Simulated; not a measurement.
# CeP, r2SCAN with spin-orbit coupling: a self-consistent calculation at fixed positions

Program: an electronic-structure code (development build), plane waves with its own PAW datasets. The cell is a known structure type with other elements put in, at an estimated volume. It was generated, and needn't be a real material.

## Input

Lengths are in Å, energies in eV and positions fractional. Keys for the starting density, mixing and convergence are left out.

```yaml
crystal:
  lattice:
    - [0.0, 2.961837, 2.961837]
    - [2.961837, 0.0, 2.961837]
    - [2.961837, 2.961837, 0.0]
  atoms:
    - { symbol: Ce, position: [0.0, 0.0, 0.0] }
    - { symbol: P, position: [0.5, 0.5, 0.5] }
kpoints:
  mp_grid: { grid: [5, 5, 5], shift: [0.0, 0.0, 0.0] }
magnetization:
  noncollinear: true
  spin_orbit: true
scf:
  occupations: { method: fermi_dirac }
hamiltonian:
  pseudopotentials: { kind: paw_fr }
  xc: r2scan
basis:
  ecutwfc: 500
```

## Result

- Free energy: -7337.4102 eV per cell, -3668.7051 eV per atom (its zero depends on the PAW datasets)
- Energy extrapolated to zero smearing: -7337.3145 eV per cell
- Valence electrons: 17
- k-points at the start of the run: 10
- Spin: spinor wavefunctions, with every site's spin moment under 0.01 μB

Electrons near each atom are the smooth valence density's integral over a sphere (radii in Å: Ce 1.40, P 1.39). The spheres may overlap, only waves up to 11 Å⁻¹ are summed, and the values aren't ionic charges.

| Atom | Electrons |
|---|---|
| Ce 1 | 9.23 |
| P 2 | 4.59 |

Long-wave Fourier components of the smooth valence density, as its integral over the cell times exp(-iG·r), in electrons:

| h k l | d, Å | Re | Im |
|---|---|---|---|
| 0 0 1 | 3.420 | 3.13 | 0.00 |
| 0 1 0 | 3.420 | 3.13 | 0.00 |
| 1 0 0 | 3.420 | 3.13 | 0.00 |
| 1 1 1 | 3.420 | 3.13 | 0.00 |
| 0 1 1 | 2.962 | 6.19 | 0.00 |
| 1 0 1 | 2.962 | 6.19 | 0.00 |
| 1 1 0 | 2.962 | 6.19 | 0.00 |
| 0 1 -1 | 2.094 | 2.23 | 0.00 |
| 1 0 -1 | 2.094 | 2.23 | 0.00 |
| 1 1 2 | 2.094 | 2.23 | 0.00 |
| 1 -1 0 | 2.094 | 2.23 | 0.00 |
| 1 2 1 | 2.094 | 2.23 | 0.00 |
| 2 1 1 | 2.094 | 2.23 | 0.00 |
| 0 1 2 | 1.786 | 0.81 | 0.00 |

A later search on this cell and these settings reached a state 79 meV per atom lower, so the state above isn't the ground state. An open f shell has many self-consistent states, and a run often ends in a higher one.
